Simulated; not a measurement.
# YGe2Ru2, r2SCAN: a self-consistent calculation at fixed positions

Program: an electronic-structure code (development build), plane waves with its own PAW datasets. The cell is a known structure type with other elements put in, at an estimated volume. It was generated, and needn't be a real material.

## Input

Lengths are in Å, energies in eV and positions fractional. Keys for the starting density, mixing and convergence are left out.

```yaml
crystal:
  lattice:
    - [0.0, 4.106038, 0.0]
    - [4.106038, 0.0, 0.0]
    - [2.053019, 2.053019, -5.107279]
  atoms:
    - { symbol: "Y", position: [0.0, 0.0, 0.0] }
    - { symbol: Ge, position: [0.378, 0.378, 0.244] }
    - { symbol: Ge, position: [0.622, 0.622, 0.756] }
    - { symbol: Ru, position: [0.75, 0.25, 0.5] }
    - { symbol: Ru, position: [0.25, 0.75, 0.5] }
kpoints:
  mp_grid: { grid: [5, 5, 4], shift: [0.0, 0.0, 0.0] }
magnetization:
  spin_polarized: false
scf:
  occupations: { method: tetrahedron }
  lower_state_search: "off"
hamiltonian:
  pseudopotentials: { kind: paw }
  xc: r2scan
basis:
  ecutwfc: 500
```

## Result

- Free energy: -24250.3259 eV per cell, -4850.0652 eV per atom (its zero depends on the PAW datasets)
- Valence electrons: 71
- k-points at the start of the run: 33
- Spin: not polarised

Electrons near each atom are the smooth valence density's integral over a sphere (radii in Å: Y 1.40, Ge 1.40, Ru 1.40). The spheres may overlap, only waves up to 11 Å⁻¹ are summed, and the values aren't ionic charges.

| Atom | Electrons |
|---|---|
| Y 1 | 8.86 |
| Ge 2 | 13.55 |
| Ge 3 | 13.55 |
| Ru 4 | 15.39 |
| Ru 5 | 15.39 |

Long-wave Fourier components of the smooth valence density, as its integral over the cell times exp(-iG·r), in electrons:

| h k l | d, Å | Re | Im |
|---|---|---|---|
| 0 0 1 | 5.107 | -17.8 | 0.00 |
| 0 1 0 | 3.810 | -9.11 | 0.00 |
| 0 1 1 | 3.810 | -9.11 | 0.00 |
| 1 0 0 | 3.810 | -9.11 | 0.00 |
| 1 0 1 | 3.810 | -9.11 | 0.00 |
| 1 1 1 | 2.903 | 5.24 | 0.00 |
| 1 -1 0 | 2.903 | 5.24 | 0.00 |
| 0 1 2 | 2.621 | 16.3 | 0.00 |
| 0 1 -1 | 2.621 | 16.3 | 0.00 |
| 1 0 2 | 2.621 | 16.3 | 0.00 |
| 1 0 -1 | 2.621 | 16.3 | 0.00 |
| 0 0 2 | 2.554 | 2.84 | 0.00 |
| 1 1 0 | 2.524 | 20.9 | 0.00 |
| 1 1 2 | 2.524 | 20.9 | 0.00 |

This state isn't known to be the ground state.
